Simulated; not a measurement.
# HfNi2Sn, PBE: a self-consistent calculation at fixed positions

Program: an electronic-structure code (development build), plane waves with its own PAW datasets. The cell matches entry 1523151 of the Crystallography Open Database, at 1.008 times its volume per atom.

## Input

Lengths are in Å, energies in eV and positions fractional. Keys for the starting density, mixing and convergence are left out.

```yaml
crystal:
  lattice:
    - [0.0, 3.12832801, 3.12832801]
    - [3.12832801, 0.0, 3.12832801]
    - [3.12832801, 3.12832801, 0.0]
  atoms:
    - { symbol: Hf, position: [0.5, 0.5, 0.5] }
    - { symbol: Ni, position: [0.25, 0.25, 0.25] }
    - { symbol: Ni, position: [0.75, 0.75, 0.75] }
    - { symbol: Sn, position: [0.0, 0.0, 0.0] }
kpoints:
  mp_grid: { grid: [5, 5, 5], shift: [0.0, 0.0, 0.0] }
magnetization:
  spin_polarized: false
scf:
  occupations: { method: fermi_dirac, width: 0.0172 }
  lower_state_search: "off"
hamiltonian:
  pseudopotentials: { kind: paw }
  xc: pbe
basis:
  ecutwfc: 420
```

## Result

- Free energy: -33426.9451 eV per cell, -8356.7363 eV per atom (its zero depends on the PAW datasets)
- Energy extrapolated to zero smearing: -33426.9439 eV per cell
- Valence electrons: 76
- k-points at the start of the run: 10
- Spin: not polarised

Electrons near each atom are the smooth valence density's integral over a sphere (radii in Å: Hf 1.40, Ni 1.38, Sn 1.40). The spheres may overlap, only waves up to 11 Å⁻¹ are summed, and the values aren't ionic charges.

| Atom | Electrons |
|---|---|
| Hf 1 | 23.99 |
| Ni 2 | 17.84 |
| Ni 3 | 17.84 |
| Sn 4 | 12.40 |

Long-wave Fourier components of the smooth valence density, as its integral over the cell times exp(-iG·r), in electrons:

| h k l | d, Å | Re | Im |
|---|---|---|---|
| 0 0 1 | 3.612 | -9.95 | 0.00 |
| 0 1 0 | 3.612 | -9.95 | 0.00 |
| 1 0 0 | 3.612 | -9.95 | 0.00 |
| 1 1 1 | 3.612 | -9.95 | 0.00 |
| 0 1 1 | 3.128 | -1.57 | 0.00 |
| 1 0 1 | 3.128 | -1.57 | 0.00 |
| 1 1 0 | 3.128 | -1.57 | 0.00 |
| 0 1 -1 | 2.212 | 42.1 | 0.00 |
| 1 0 -1 | 2.212 | 42.1 | 0.00 |
| 1 1 2 | 2.212 | 42.1 | 0.00 |
| 1 2 1 | 2.212 | 42.1 | 0.00 |
| 1 -1 0 | 2.212 | 42.1 | 0.00 |
| 2 1 1 | 2.212 | 42.1 | 0.00 |
| 0 1 2 | 1.887 | -6.48 | 0.00 |

This state isn't known to be the ground state.
